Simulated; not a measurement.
# F6KVRb2, PBE: a self-consistent calculation at fixed positions

Program: an electronic-structure code (development build), plane waves with its own PAW datasets. The cell is a known structure type with other elements put in, then strained and with its atoms displaced. It was generated, and needn't be a real material.

## Input

Lengths are in Å, energies in eV and positions fractional. Keys for the starting density, mixing and convergence are left out.

```yaml
crystal:
  lattice:
    - [-0.023984, 4.486871, 4.497399]
    - [4.507282, -0.009191, 4.482606]
    - [4.503472, 4.468269, -0.005382]
  atoms:
    - { symbol: F, position: [0.763853, 0.222611, 0.196294] }
    - { symbol: F, position: [0.211287, 0.758197, 0.236358] }
    - { symbol: F, position: [0.186727, 0.803939, 0.79119] }
    - { symbol: F, position: [0.809252, 0.175448, 0.788527] }
    - { symbol: F, position: [0.189497, 0.218359, 0.781895] }
    - { symbol: F, position: [0.769084, 0.835494, 0.224889] }
    - { symbol: K, position: [0.430465, 0.487283, 0.564032] }
    - { symbol: V, position: [0.991935, 0.985683, 0.06305] }
    - { symbol: Rb, position: [0.275786, 0.297407, 0.198904] }
    - { symbol: Rb, position: [0.784775, 0.692287, 0.754638] }
kpoints:
  mp_grid: { grid: [4, 4, 4], shift: [0.5, 0.0, 0.5] }
magnetization:
  spin_polarized: false
scf:
  occupations: { method: fermi_dirac }
  lower_state_search: "off"
hamiltonian:
  pseudopotentials: { kind: paw }
  xc: pbe
basis:
  ecutwfc: 420
```

## Result

- Free energy: -15843.9225 eV per cell, -1584.3923 eV per atom (its zero depends on the PAW datasets)
- Energy extrapolated to zero smearing: -15843.7358 eV per cell
- Valence electrons: 82
- k-points at the start of the run: 32
- Spin: not polarised

Electrons near each atom are the smooth valence density's integral over a sphere (radii in Å: F 0.96, K 1.40, V 1.40, Rb 1.40). The spheres may overlap, only waves up to 11 Å⁻¹ are summed, and the values aren't ionic charges.

| Atom | Electrons |
|---|---|
| F 1 | 6.80 |
| F 2 | 6.78 |
| F 3 | 6.70 |
| F 4 | 6.69 |
| F 5 | 6.73 |
| F 6 | 6.80 |
| K 7 | 7.93 |
| V 8 | 14.23 |
| Rb 9 | 7.45 |
| Rb 10 | 7.45 |

Long-wave Fourier components of the smooth valence density, as its integral over the cell times exp(-iG·r), in electrons:

| h k l | d, Å | Re | Im |
|---|---|---|---|
| 1 0 0 | 5.215 | 15.0 | -1.91 |
| 0 1 0 | 5.192 | 10.7 | -0.19 |
| 0 0 1 | 5.186 | 14.0 | -0.83 |
| 1 1 1 | 5.178 | 17.3 | -3.10 |
| 0 1 1 | 4.517 | 18.3 | -7.54 |
| 1 1 0 | 4.493 | 19.5 | 9.69 |
| 1 0 1 | 4.482 | 18.3 | 2.82 |
| 1 0 -1 | 3.193 | 11.1 | 2.20 |
| 1 -1 0 | 3.192 | 13.6 | 3.25 |
| 1 2 1 | 3.178 | 15.3 | 4.40 |
| 2 1 1 | 3.176 | 13.9 | 1.60 |
| 1 1 2 | 3.172 | 11.8 | -7.68 |
| 0 1 -1 | 3.170 | 11.7 | 2.68 |
| 1 -1 -1 | 2.729 | -0.05 | -2.01 |

This state isn't known to be the ground state.
